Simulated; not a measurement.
# Rh2Si2Pr, PBEsol with spin-orbit coupling: a self-consistent calculation at fixed positions

Program: an electronic-structure code (development build), plane waves with its own PAW datasets. The cell is a known structure type with other elements put in, at an estimated volume. It was generated, and needn't be a real material.

## Input

Lengths are in Å, energies in eV and positions fractional. Keys for the starting density, mixing and convergence are left out.

```yaml
crystal:
  lattice:
    - [0.0, 4.112519, 0.0]
    - [4.112519, 0.0, 0.0]
    - [2.056259, 2.056259, -5.06744608]
  atoms:
    - { symbol: Rh, position: [0.75, 0.25, 0.5], spin: 1, spin_axis: [0.0, 1.0, 0.0] }
    - { symbol: Rh, position: [0.25, 0.75, 0.5], spin: 1, spin_axis: [0.0, 1.0, 0.0] }
    - { symbol: Si, position: [0.3725, 0.3725, 0.255] }
    - { symbol: Si, position: [0.6275, 0.6275, 0.745] }
    - { symbol: Pr, position: [0.0, 0.0, 0.0], spin: 2, spin_axis: [0.0, 1.0, 0.0] }
kpoints:
  mp_grid: { grid: [5, 5, 4], shift: [0.0, 0.0, 0.5] }
magnetization:
  noncollinear: true
  spin_orbit: true
scf:
  occupations: { method: fermi_dirac, width: 0.0248 }
hamiltonian:
  pseudopotentials: { kind: paw_fr }
  xc: pbesol
basis:
  ecutwfc: 420
```

## Result

- Free energy: -20777.3518 eV per cell, -4155.4704 eV per atom (its zero depends on the PAW datasets)
- Energy extrapolated to zero smearing: -20777.3463 eV per cell
- Valence electrons: 55
- k-points at the start of the run: 50
- Spin: spinor wavefunctions
- Total spin moment of the cell: about (0.0, 0.0, 2.1) μB

Electrons near each atom are the smooth valence density's integral over a sphere (radii in Å: Rh 1.40, Si 1.40, Pr 1.40). The spheres may overlap, only waves up to 11 Å⁻¹ are summed, and the values aren't ionic charges. The spin moments are the program's own, under a smooth weight round each atom that overlaps its neighbours', so an atom can show some of a neighbour's spin and they needn't add up to the total.

| Atom | Electrons | Spin moment (x, y, z), μB |
|---|---|---|
| Rh 1 | 16.54 | 0.00, 0.00, 0.00 |
| Rh 2 | 16.54 | 0.00, 0.00, 0.00 |
| Si 3 | 3.79 | 0.00, 0.00, 0.01 |
| Si 4 | 3.79 | 0.00, 0.00, 0.01 |
| Pr 5 | 10.43 | 0.01, 0.00, 1.74 |

Long-wave Fourier components of the smooth valence density, as its integral over the cell times exp(-iG·r), in electrons:

| h k l | d, Å | Re | Im |
|---|---|---|---|
| 0 0 1 | 5.067 | -19.4 | 0.00 |
| 0 1 0 | 3.811 | 4.93 | 0.00 |
| 0 1 1 | 3.811 | 4.93 | 0.00 |
| 1 0 0 | 3.811 | 4.93 | 0.00 |
| 1 0 1 | 3.811 | 4.93 | 0.00 |
| 1 1 1 | 2.908 | -13.6 | 0.00 |
| 1 -1 0 | 2.908 | -13.6 | 0.00 |
| 0 1 2 | 2.611 | 5.44 | 0.00 |
| 0 1 -1 | 2.611 | 5.44 | 0.00 |
| 1 0 2 | 2.611 | 5.44 | 0.00 |
| 1 0 -1 | 2.611 | 5.44 | 0.00 |
| 0 0 2 | 2.534 | 21.1 | 0.00 |
| 1 1 2 | 2.522 | 22.1 | 0.00 |
| 1 1 0 | 2.522 | 22.1 | 0.00 |

This state isn't known to be the ground state. An open f shell has many self-consistent states, and a run often ends in a higher one.
